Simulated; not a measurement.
# Pb2S2, PBEsol: a self-consistent calculation at fixed positions

Program: an electronic-structure code (development build), plane waves with its own PAW datasets. The cell is a known structure type with other elements put in, then strained and with its atoms displaced. It was generated, and needn't be a real material.

## Input

Lengths are in Å, energies in eV and positions fractional. Keys for the starting density, mixing and convergence are left out.

```yaml
crystal:
  lattice:
    - [4.070605, -0.062784, 0.06273]
    - [-2.089675, 3.474154, -0.066914]
    - [0.104683, -0.068501, 6.629901]
  atoms:
    - { symbol: Pb, position: [0.955363, 0.935914, 0.013537] }
    - { symbol: Pb, position: [0.012746, 0.031939, 0.491846] }
    - { symbol: S, position: [0.325489, 0.634702, 0.268386] }
    - { symbol: S, position: [0.568857, 0.200792, 0.725577] }
kpoints:
  mp_grid: { grid: [5, 5, 3], shift: [0.0, 0.0, 0.0] }
magnetization:
  spin_polarized: false
scf:
  occupations: { method: tetrahedron }
  lower_state_search: "off"
hamiltonian:
  pseudopotentials: { kind: paw }
  xc: pbesol
basis:
  ecutwfc: 420
```

## Result

- Free energy: -25280.5897 eV per cell, -6320.1474 eV per atom (its zero depends on the PAW datasets)
- Valence electrons: 40
- k-points at the start of the run: 38
- Spin: not polarised

Electrons near each atom are the smooth valence density's integral over a sphere (radii in Å: Pb 1.40, S 1.32). The spheres may overlap, only waves up to 11 Å⁻¹ are summed, and the values aren't ionic charges.

| Atom | Electrons |
|---|---|
| Pb 1 | 11.94 |
| Pb 2 | 12.12 |
| S 3 | 5.37 |
| S 4 | 5.33 |

Long-wave Fourier components of the smooth valence density, as its integral over the cell times exp(-iG·r), in electrons:

| h k l | d, Å | Re | Im |
|---|---|---|---|
| 0 0 1 | 6.627 | -1.42 | -1.63 |
| 1 -1 0 | 3.550 | 13.7 | 0.62 |
| 1 0 0 | 3.455 | 12.2 | 0.16 |
| 0 1 0 | 3.441 | 14.9 | 1.02 |
| 0 0 2 | 3.313 | 10.2 | -0.76 |
| 1 -1 1 | 3.179 | 5.17 | -3.86 |
| 1 0 1 | 3.084 | -3.22 | 0.52 |
| 1 -1 -1 | 3.082 | -4.19 | 0.09 |
| 0 1 -1 | 3.079 | -5.22 | 2.97 |
| 1 0 -1 | 3.044 | 3.56 | 4.99 |
| 0 1 1 | 3.029 | 4.25 | 6.17 |
| 1 -1 2 | 2.468 | 12.5 | -0.55 |
| 1 0 2 | 2.411 | 14.1 | 1.83 |
| 0 1 -2 | 2.411 | 11.7 | 2.06 |

This state isn't known to be the ground state.
